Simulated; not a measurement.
# Ni4Ir2, PBE: a self-consistent calculation at fixed positions

Program: an electronic-structure code (development build), plane waves with its own PAW datasets. The cell is a known structure type with other elements put in, at an estimated volume. It was generated, and needn't be a real material.

## Input

Lengths are in Å, energies in eV and positions fractional. Keys for the starting density, mixing and convergence are left out.

```yaml
crystal:
  lattice:
    - [0.0, 4.10779, 0.0]
    - [4.10779, 0.0, 0.0]
    - [2.053895, 2.053895, -3.912181]
  atoms:
    - { symbol: Ni, position: [0.258, 0.258, 0.484] }
    - { symbol: Ni, position: [0.008, 0.508, 0.984] }
    - { symbol: Ni, position: [0.492, 0.992, 0.016] }
    - { symbol: Ni, position: [0.742, 0.742, 0.516] }
    - { symbol: Ir, position: [0.0, 0.0, 0.0] }
    - { symbol: Ir, position: [0.75, 0.25, 0.5] }
kpoints:
  mp_grid: { grid: [5, 5, 5], shift: [0.0, 0.0, 0.5] }
magnetization:
  spin_polarized: false
scf:
  occupations: { method: fermi_dirac }
  lower_state_search: "off"
hamiltonian:
  pseudopotentials: { kind: paw }
  xc: pbe
basis:
  ecutwfc: 420
```

## Result

- Free energy: -47210.8832 eV per cell, -7868.4805 eV per atom (its zero depends on the PAW datasets)
- Energy extrapolated to zero smearing: -47210.7634 eV per cell
- Valence electrons: 106
- k-points at the start of the run: 18
- Spin: not polarised

Electrons near each atom are the smooth valence density's integral over a sphere (radii in Å: Ni 1.38, Ir 1.40). The spheres may overlap, only waves up to 11 Å⁻¹ are summed, and the values aren't ionic charges.

| Atom | Electrons |
|---|---|
| Ni 1 | 19.58 |
| Ni 2 | 19.58 |
| Ni 3 | 19.58 |
| Ni 4 | 19.58 |
| Ir 5 | 18.10 |
| Ir 6 | 18.10 |

Long-wave Fourier components of the smooth valence density, as its integral over the cell times exp(-iG·r), in electrons:

| h k l | d, Å | Re | Im |
|---|---|---|---|
| 0 1 0 | 3.637 | 10.2 | -10.2 |
| 0 1 1 | 3.637 | 10.2 | 10.2 |
| 1 0 0 | 3.637 | 10.2 | 10.2 |
| 1 0 1 | 3.637 | 10.2 | -10.2 |
| 1 1 0 | 2.332 | -32.1 | 0.00 |
| 1 1 2 | 2.332 | -32.1 | 0.00 |
| 1 -1 1 | 2.332 | -32.1 | 0.00 |
| 1 -1 -1 | 2.332 | -32.1 | 0.00 |
| 0 1 2 | 2.202 | 10.0 | -10.0 |
| 0 1 -1 | 2.202 | 10.0 | 10.0 |
| 1 0 2 | 2.202 | 10.0 | 10.0 |
| 1 0 -1 | 2.202 | 10.0 | -10.0 |
| 0 2 1 | 2.054 | 54.8 | 0.00 |
| 2 0 1 | 2.054 | 54.8 | 0.00 |

This state isn't known to be the ground state.
